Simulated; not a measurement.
# Ni2Sb2, PBEsol: a self-consistent calculation at fixed positions

Program: an electronic-structure code (development build), plane waves with its own PAW datasets. The cell is a known structure type with other elements put in, at an estimated volume. It was generated, and needn't be a real material.

## Input

Lengths are in Å, energies in eV and positions fractional. Keys for the starting density, mixing and convergence are left out.

```yaml
crystal:
  lattice:
    - [2.011162, 3.48343, 0.0]
    - [-2.011162, 3.48343, 0.0]
    - [0.0, 0.0, 5.646874]
  atoms:
    - { symbol: Ni, position: [0.0, 0.0, 0.0], spin: 1.35, spin_axis: [0.0, 0.0, 1.0] }
    - { symbol: Ni, position: [0.0, 0.0, 0.5], spin: 1.35, spin_axis: [0.99649, 0.0, 0.08373] }
    - { symbol: Sb, position: [0.33333, 0.33334, 0.25] }
    - { symbol: Sb, position: [0.66666, 0.66667, 0.75] }
kpoints:
  mp_grid: { grid: [5, 5, 3], shift: [0.0, 0.0, 0.5] }
magnetization:
  noncollinear: true
  spin_orbit: false
scf:
  occupations: { method: methfessel_paxton, width: 0.0421 }
hamiltonian:
  pseudopotentials: { kind: paw }
  xc: pbesol
basis:
  ecutwfc: 420
```

## Result

The moments were held by a constraint that the input above leaves out: spin_locking {"lock_directions": true}.

- Free energy: -24426.7011 eV per cell, -6106.6753 eV per atom (its zero depends on the PAW datasets)
- Energy extrapolated to zero smearing: -24426.7006 eV per cell
- Valence electrons: 66
- k-points at the start of the run: 10
- Spin: spinor wavefunctions, with every site's spin moment under 0.01 μB

Electrons near each atom are the smooth valence density's integral over a sphere (radii in Å: Ni 1.38, Sb 1.40). The spheres may overlap, only waves up to 11 Å⁻¹ are summed, and the values aren't ionic charges.

| Atom | Electrons |
|---|---|
| Ni 1 | 17.54 |
| Ni 2 | 17.54 |
| Sb 3 | 13.07 |
| Sb 4 | 13.07 |

Long-wave Fourier components of the smooth valence density, as its integral over the cell times exp(-iG·r), in electrons:

| h k l | d, Å | Re | Im |
|---|---|---|---|
| 1 0 0 | 3.483 | 19.1 | 0.00 |
| 1 1 0 | 3.483 | 19.1 | 0.00 |
| 0 1 0 | 3.483 | 19.1 | 0.00 |
| 0 1 1 | 2.965 | -15.1 | 0.00 |
| 0 1 -1 | 2.965 | 15.1 | 0.00 |
| 1 0 1 | 2.965 | -15.1 | 0.00 |
| 1 0 -1 | 2.965 | 15.1 | 0.00 |
| 1 1 1 | 2.965 | 15.1 | 0.00 |
| 1 1 -1 | 2.965 | -15.1 | 0.00 |
| 0 0 2 | 2.823 | 9.63 | 0.00 |
| 0 1 2 | 2.193 | 29.0 | 0.00 |
| 0 1 -2 | 2.193 | 29.0 | 0.00 |
| 1 0 2 | 2.193 | 29.0 | 0.00 |
| 1 0 -2 | 2.193 | 29.0 | 0.00 |
